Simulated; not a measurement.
# Lu2Yb2Si2, PBEsol with spin-orbit coupling: a self-consistent calculation at fixed positions

Program: an electronic-structure code (development build), plane waves with its own PAW datasets. The cell is a known structure type with other elements put in, at an estimated volume. It was generated, and needn't be a real material.

## Input

Lengths are in Å, energies in eV and positions fractional. Keys for the starting density, mixing and convergence are left out.

```yaml
crystal:
  lattice:
    - [0.0, 4.188513, 0.0]
    - [4.188513, 0.0, 0.0]
    - [2.094256, 2.094256, -7.694381]
  atoms:
    - { symbol: Lu, position: [0.5, 0.0, 0.0] }
    - { symbol: Lu, position: [0.0, 0.5, 0.0] }
    - { symbol: Yb, position: [0.326, 0.326, 0.348], spin: 1, spin_axis: [0.25401, 0.25401, -0.93325] }
    - { symbol: Yb, position: [0.674, 0.674, 0.652], spin: 1, spin_axis: [0.25401, 0.25401, -0.93325] }
    - { symbol: Si, position: [0.124, 0.124, 0.752] }
    - { symbol: Si, position: [0.876, 0.876, 0.248] }
kpoints:
  mp_grid: { grid: [5, 5, 3], shift: [0.5, 0.5, 0.0] }
magnetization:
  noncollinear: true
  spin_orbit: true
scf:
  occupations: { method: fermi_dirac }
hamiltonian:
  pseudopotentials: { kind: paw_fr }
  xc: pbesol
basis:
  ecutwfc: 420
```

## Result

- Free energy: -57886.9268 eV per cell, -9647.8211 eV per atom (its zero depends on the PAW datasets)
- Energy extrapolated to zero smearing: -57886.7675 eV per cell
- Valence electrons: 106
- k-points at the start of the run: 24
- Spin: spinor wavefunctions, with every site's spin moment under 0.01 μB

Electrons near each atom are the smooth valence density's integral over a sphere (radii in Å: Lu 1.40, Yb 1.40, Si 1.40). The spheres may overlap, only waves up to 11 Å⁻¹ are summed, and the values aren't ionic charges.

| Atom | Electrons |
|---|---|
| Lu 1 | 23.19 |
| Lu 2 | 23.19 |
| Yb 3 | 21.99 |
| Yb 4 | 21.99 |
| Si 5 | 3.40 |
| Si 6 | 3.40 |

Long-wave Fourier components of the smooth valence density, as its integral over the cell times exp(-iG·r), in electrons:

| h k l | d, Å | Re | Im |
|---|---|---|---|
| 0 0 1 | 7.694 | 21.0 | 0.00 |
| 0 1 0 | 4.042 | -14.5 | 0.00 |
| 1 0 0 | 4.042 | -14.5 | 0.00 |
| 0 1 1 | 4.042 | -14.5 | 0.00 |
| 1 0 1 | 4.042 | -14.5 | 0.00 |
| 0 0 2 | 3.847 | 22.7 | 0.00 |
| 0 1 -1 | 3.244 | 32.0 | 0.00 |
| 1 0 -1 | 3.244 | 32.0 | 0.00 |
| 0 1 2 | 3.244 | 32.0 | 0.00 |
| 1 0 2 | 3.244 | 32.0 | 0.00 |
| 1 -1 0 | 2.962 | 0.62 | 0.00 |
| 1 1 1 | 2.962 | 0.62 | 0.00 |
| 1 1 0 | 2.764 | -50.6 | 0.00 |
| 1 -1 1 | 2.764 | -50.6 | 0.00 |

This state isn't known to be the ground state.
